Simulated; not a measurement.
# Sn4Pt4Sm4, a composed functional: a self-consistent calculation at fixed positions

Program: an electronic-structure code (development build), plane waves with its own PAW datasets. The cell is a known structure type with other elements put in, then strained and with its atoms displaced. It was generated, and needn't be a real material.

## Input

Lengths are in Å, energies in eV and positions fractional. Keys for the starting density, mixing and convergence are left out.

```yaml
crystal:
  lattice:
    - [7.431567, -0.058426, -0.055319]
    - [-0.036978, 4.622788, -0.016052]
    - [-0.060001, -0.027509, 8.128033]
  atoms:
    - { symbol: Sn, position: [0.335904, 0.25343, 0.408969] }
    - { symbol: Sn, position: [0.221187, 0.751931, 0.907091] }
    - { symbol: Sn, position: [0.802916, 0.265441, 0.078733] }
    - { symbol: Sn, position: [0.696891, 0.779298, 0.578789] }
    - { symbol: Pt, position: [0.215686, 0.266985, 0.095265] }
    - { symbol: Pt, position: [0.296856, 0.782399, 0.586091] }
    - { symbol: Pt, position: [0.710759, 0.236876, 0.410636] }
    - { symbol: Pt, position: [0.7836, 0.754124, 0.88636] }
    - { symbol: Sm, position: [0.002445, 0.253671, 0.694344] }
    - { symbol: Sm, position: [0.491357, 0.73662, 0.201257] }
    - { symbol: Sm, position: [0.504508, 0.255872, 0.79379] }
    - { symbol: Sm, position: [0.005683, 0.731546, 0.30405] }
kpoints:
  mp_grid: { grid: [3, 4, 3], shift: [0.5, 0.0, 0.0] }
magnetization:
  spin_polarized: false
scf:
  occupations: { method: fermi_dirac, width: 0.0369 }
  lower_state_search: "off"
hamiltonian:
  pseudopotentials: { kind: paw }
  xc: { exchange: rpbe, correlation: lyp }
basis:
  ecutwfc: 420
```

## Result

- Free energy: -107190.0106 eV per cell, -8932.5009 eV per atom (its zero depends on the PAW datasets)
- Energy extrapolated to zero smearing: -107189.9295 eV per cell
- Valence electrons: 192
- k-points at the start of the run: 19
- Spin: not polarised

Electrons near each atom are the smooth valence density's integral over a sphere (radii in Å: Sn 1.40, Pt 1.40, Sm 1.40). The spheres may overlap, only waves up to 11 Å⁻¹ are summed, and the values aren't ionic charges.

| Atom | Electrons |
|---|---|
| Sn 1 | 12.49 |
| Sn 2 | 12.42 |
| Sn 3 | 12.38 |
| Sn 4 | 12.54 |
| Pt 5 | 17.01 |
| Pt 6 | 17.06 |
| Pt 7 | 17.09 |
| Pt 8 | 17.02 |
| Sm 9 | 13.68 |
| Sm 10 | 13.74 |
| Sm 11 | 13.73 |
| Sm 12 | 13.68 |

Long-wave Fourier components of the smooth valence density, as its integral over the cell times exp(-iG·r), in electrons:

| h k l | d, Å | Re | Im |
|---|---|---|---|
| 0 0 1 | 8.127 | -3.58 | 1.45 |
| 1 0 0 | 7.430 | -6.05 | -0.26 |
| 1 0 -1 | 5.525 | 12.8 | -2.68 |
| 1 0 1 | 5.444 | 6.38 | -1.52 |
| 0 1 0 | 4.622 | 0.69 | -0.43 |
| 0 0 2 | 4.064 | 3.00 | 1.94 |
| 0 1 -1 | 4.030 | 3.18 | -5.94 |
| 0 1 1 | 4.006 | -15.8 | 3.81 |
| 1 -1 0 | 3.953 | -4.17 | 1.34 |
| 1 1 0 | 3.897 | -0.34 | 1.02 |
| 2 0 0 | 3.715 | -32.9 | 5.54 |
| 1 0 -2 | 3.588 | 13.3 | 2.20 |
| 1 -1 -1 | 3.558 | 11.4 | 1.31 |
| 1 -1 1 | 3.552 | 11.2 | 4.13 |

This state isn't known to be the ground state.
